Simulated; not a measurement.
# Fe8As8, PBE: a self-consistent calculation at fixed positions

Program: an electronic-structure code (development build), plane waves with its own PAW datasets. The cell is strained, with displaced atoms. It was generated, and needn't be a real material.

## Input

Lengths are in Å, energies in eV and positions fractional. Keys for the starting density, mixing and convergence are left out.

```yaml
crystal:
  lattice:
    - [5.638989, -0.01919, 0.045779]
    - [0.007113, 6.207028, 3.376712]
    - [0.056739, 0.04562, 6.671879]
  atoms:
    - { symbol: Fe, position: [0.024813, 0.192057, 0.030817] }
    - { symbol: Fe, position: [0.004774, 0.194897, 0.533504] }
    - { symbol: Fe, position: [0.015692, 0.798692, 0.482457] }
    - { symbol: Fe, position: [0.999691, 0.814637, 0.971585] }
    - { symbol: Fe, position: [0.4925, 0.315167, 0.47566] }
    - { symbol: Fe, position: [0.50814, 0.2949, 0.986027] }
    - { symbol: Fe, position: [0.491736, 0.685704, 0.023855] }
    - { symbol: Fe, position: [0.501869, 0.689286, 0.529973] }
    - { symbol: As, position: [0.201382, 0.577113, 0.329675] }
    - { symbol: As, position: [0.205036, 0.578214, 0.829527] }
    - { symbol: As, position: [0.80297, 0.424963, 0.164809] }
    - { symbol: As, position: [0.795877, 0.40721, 0.66976] }
    - { symbol: As, position: [0.713066, 0.923859, 0.163116] }
    - { symbol: As, position: [0.709167, 0.933015, 0.651714] }
    - { symbol: As, position: [0.290295, 0.069687, 0.350213] }
    - { symbol: As, position: [0.290485, 0.075732, 0.843119] }
kpoints:
  mp_grid: { grid: [3, 3, 3], shift: [0.5, 0.0, 0.5] }
magnetization:
  spin_polarized: false
scf:
  occupations: { method: fermi_dirac }
  lower_state_search: "off"
hamiltonian:
  pseudopotentials: { kind: paw }
  xc: pbe
basis:
  ecutwfc: 420
```

## Result

- Free energy: -74694.6718 eV per cell, -4668.4170 eV per atom (its zero depends on the PAW datasets)
- Energy extrapolated to zero smearing: -74694.3159 eV per cell
- Valence electrons: 248
- k-points at the start of the run: 14
- Spin: not polarised

Electrons near each atom are the smooth valence density's integral over a sphere (radii in Å: Fe 1.40, As 1.40). The spheres may overlap, only waves up to 11 Å⁻¹ are summed, and the values aren't ionic charges.

| Atom | Electrons |
|---|---|
| Fe 1 | 15.97 |
| Fe 2 | 16.03 |
| Fe 3 | 15.99 |
| Fe 4 | 15.96 |
| Fe 5 | 15.92 |
| Fe 6 | 15.87 |
| Fe 7 | 15.85 |
| Fe 8 | 15.86 |
| As 9 | 14.34 |
| As 10 | 14.33 |
| As 11 | 14.23 |
| As 12 | 14.28 |
| As 13 | 14.25 |
| As 14 | 14.25 |
| As 15 | 14.35 |
| As 16 | 14.38 |

Long-wave Fourier components of the smooth valence density, as its integral over the cell times exp(-iG·r), in electrons:

| h k l | d, Å | Re | Im |
|---|---|---|---|
| 0 1 0 | 6.184 | 0.64 | -1.56 |
| 0 1 1 | 5.905 | 1.33 | 0.48 |
| 0 0 1 | 5.838 | -0.81 | 0.86 |
| 1 0 0 | 5.638 | 2.50 | -4.68 |
| 1 -1 0 | 4.181 | 13.3 | -0.49 |
| 1 1 0 | 4.152 | 16.0 | -0.11 |
| 1 1 1 | 4.101 | -0.30 | 1.69 |
| 1 0 1 | 4.093 | 0.10 | 0.82 |
| 1 -1 -1 | 4.055 | 2.31 | -0.52 |
| 1 0 -1 | 4.020 | 0.48 | -0.58 |
| 0 2 1 | 3.528 | 0.63 | -4.16 |
| 0 1 -1 | 3.486 | 0.38 | -1.92 |
| 0 1 2 | 3.335 | 1.48 | 0.03 |
| 0 2 0 | 3.092 | -22.9 | -1.26 |

This state isn't known to be the ground state.
